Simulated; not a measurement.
# CoAu, a composed functional +U: a self-consistent calculation at fixed positions

Program: an electronic-structure code (development build), plane waves with its own PAW datasets. The cell is a known structure type with other elements put in, then strained and with its atoms displaced. It was generated, and needn't be a real material.

## Input

Lengths are in Å, energies in eV and positions fractional. Keys for the starting density, mixing and convergence are left out.

```yaml
crystal:
  lattice:
    - [3.13972, -0.014582, 0.022277]
    - [-0.014582, 3.26972, 0.054977]
    - [0.022277, 0.054977, 3.202791]
  atoms:
    - { symbol: Co, position: [0.929386, 0.015448, 0.004606] }
    - { symbol: Au, position: [0.562176, 0.52816, 0.531751] }
kpoints:
  mp_grid: { grid: [6, 6, 6], shift: [0.5, 0.0, 0.5] }
magnetization:
  spin_polarized: false
scf:
  occupations: { method: fermi_dirac }
  lower_state_search: "off"
hamiltonian:
  pseudopotentials: { kind: paw }
  xc: { exchange: { rpw86: 0.45, pbe: 0.55 }, correlation: pbe }
  hubbard:
    projectors: all-electron-ortho-atomic
    sites: [{ species: Co, l: d, u_eff: 3.74 }]
basis:
  ecutwfc: 420
```

## Result

- Free energy: -18319.1436 eV per cell, -9159.5718 eV per atom (its zero depends on the PAW datasets)
- Energy extrapolated to zero smearing: -18319.1158 eV per cell
- Valence electrons: 36
- k-points at the start of the run: 108
- Spin: not polarised

Electrons near each atom are the smooth valence density's integral over a sphere (radii in Å: Co 1.39, Au 1.40). The spheres may overlap, only waves up to 11 Å⁻¹ are summed, and the values aren't ionic charges.

| Atom | Electrons |
|---|---|
| Co 1 | 16.47 |
| Au 2 | 17.87 |

Eigenvalues of the Hubbard occupation matrices (for one spin):

- Co 1 3d: 0.32 0.86 0.91 0.93 0.97

Long-wave Fourier components of the smooth valence density, as its integral over the cell times exp(-iG·r), in electrons:

| h k l | d, Å | Re | Im |
|---|---|---|---|
| 0 1 0 | 3.268 | 0.77 | 0.94 |
| 0 0 1 | 3.201 | 0.95 | 2.09 |
| 1 0 0 | 3.139 | 0.36 | 10.2 |
| 0 1 1 | 2.327 | 19.0 | -4.61 |
| 1 -1 0 | 2.275 | 17.4 | 3.62 |
| 1 0 1 | 2.258 | 16.7 | -0.45 |
| 1 1 0 | 2.253 | 17.0 | -0.96 |
| 0 1 -1 | 2.249 | 19.0 | -0.53 |
| 1 0 -1 | 2.226 | 17.4 | 3.14 |
| 1 1 1 | 1.873 | 4.15 | 7.20 |
| 1 -1 -1 | 1.866 | 1.38 | 4.96 |
| 1 -1 1 | 1.843 | 2.22 | 6.80 |
| 1 1 -1 | 1.814 | 2.67 | 5.33 |
| 0 2 0 | 1.634 | 12.3 | -3.19 |

This state isn't known to be the ground state.
